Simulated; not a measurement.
# Rh2Si2Dy, PBE: a self-consistent calculation at fixed positions

Program: an electronic-structure code (development build), plane waves with its own PAW datasets. The cell is strained, with displaced atoms. It was generated, and needn't be a real material.

## Input

Lengths are in Å, energies in eV and positions fractional. Keys for the starting density, mixing and convergence are left out.

```yaml
crystal:
  lattice:
    - [-0.055634, 3.891343, 0.043198]
    - [3.95432, -0.055634, 0.028224]
    - [1.914495, 1.864517, -4.806455]
  atoms:
    - { symbol: Rh, position: [0.720161, 0.261576, 0.486782] }
    - { symbol: Rh, position: [0.23192, 0.75699, 0.477266] }
    - { symbol: Si, position: [0.385076, 0.453571, 0.213618] }
    - { symbol: Si, position: [0.650842, 0.603337, 0.720838] }
    - { symbol: Dy, position: [0.935047, 0.981004, 0.035924] }
kpoints:
  mp_grid: { grid: [5, 5, 4], shift: [0.0, 0.5, 0.0] }
magnetization:
  spin_polarized: false
scf:
  occupations: { method: fermi_dirac }
  lower_state_search: "off"
hamiltonian:
  pseudopotentials: { kind: paw }
  xc: pbe
basis:
  ecutwfc: 420
```

## Result

- Free energy: -24682.5990 eV per cell, -4936.5198 eV per atom (its zero depends on the PAW datasets)
- Energy extrapolated to zero smearing: -24682.2196 eV per cell
- Valence electrons: 62
- k-points at the start of the run: 51
- Spin: not polarised

Electrons near each atom are the smooth valence density's integral over a sphere (radii in Å: Rh 1.40, Si 1.40, Dy 1.40). The spheres may overlap, only waves up to 11 Å⁻¹ are summed, and the values aren't ionic charges.

| Atom | Electrons |
|---|---|
| Rh 1 | 16.88 |
| Rh 2 | 16.94 |
| Si 3 | 4.36 |
| Si 4 | 4.48 |
| Dy 5 | 18.11 |

Long-wave Fourier components of the smooth valence density, as its integral over the cell times exp(-iG·r), in electrons:

| h k l | d, Å | Re | Im |
|---|---|---|---|
| 0 0 1 | 4.841 | -12.0 | -6.82 |
| 0 1 0 | 3.679 | 10.9 | 2.32 |
| 0 1 1 | 3.641 | 13.8 | -1.48 |
| 1 0 0 | 3.637 | 9.97 | 5.84 |
| 1 0 1 | 3.581 | 11.6 | 2.43 |
| 1 -1 0 | 2.813 | -6.58 | -0.69 |
| 1 1 1 | 2.734 | -6.51 | -0.71 |
| 0 1 -1 | 2.518 | 10.6 | 3.58 |
| 1 0 -1 | 2.511 | 10.8 | 6.28 |
| 0 1 2 | 2.482 | 9.86 | -3.54 |
| 1 0 2 | 2.457 | 11.8 | -0.11 |
| 1 -1 -1 | 2.438 | 26.2 | 6.99 |
| 1 -1 1 | 2.426 | 27.3 | 6.26 |
| 0 0 2 | 2.420 | 25.3 | -1.17 |

This state isn't known to be the ground state.
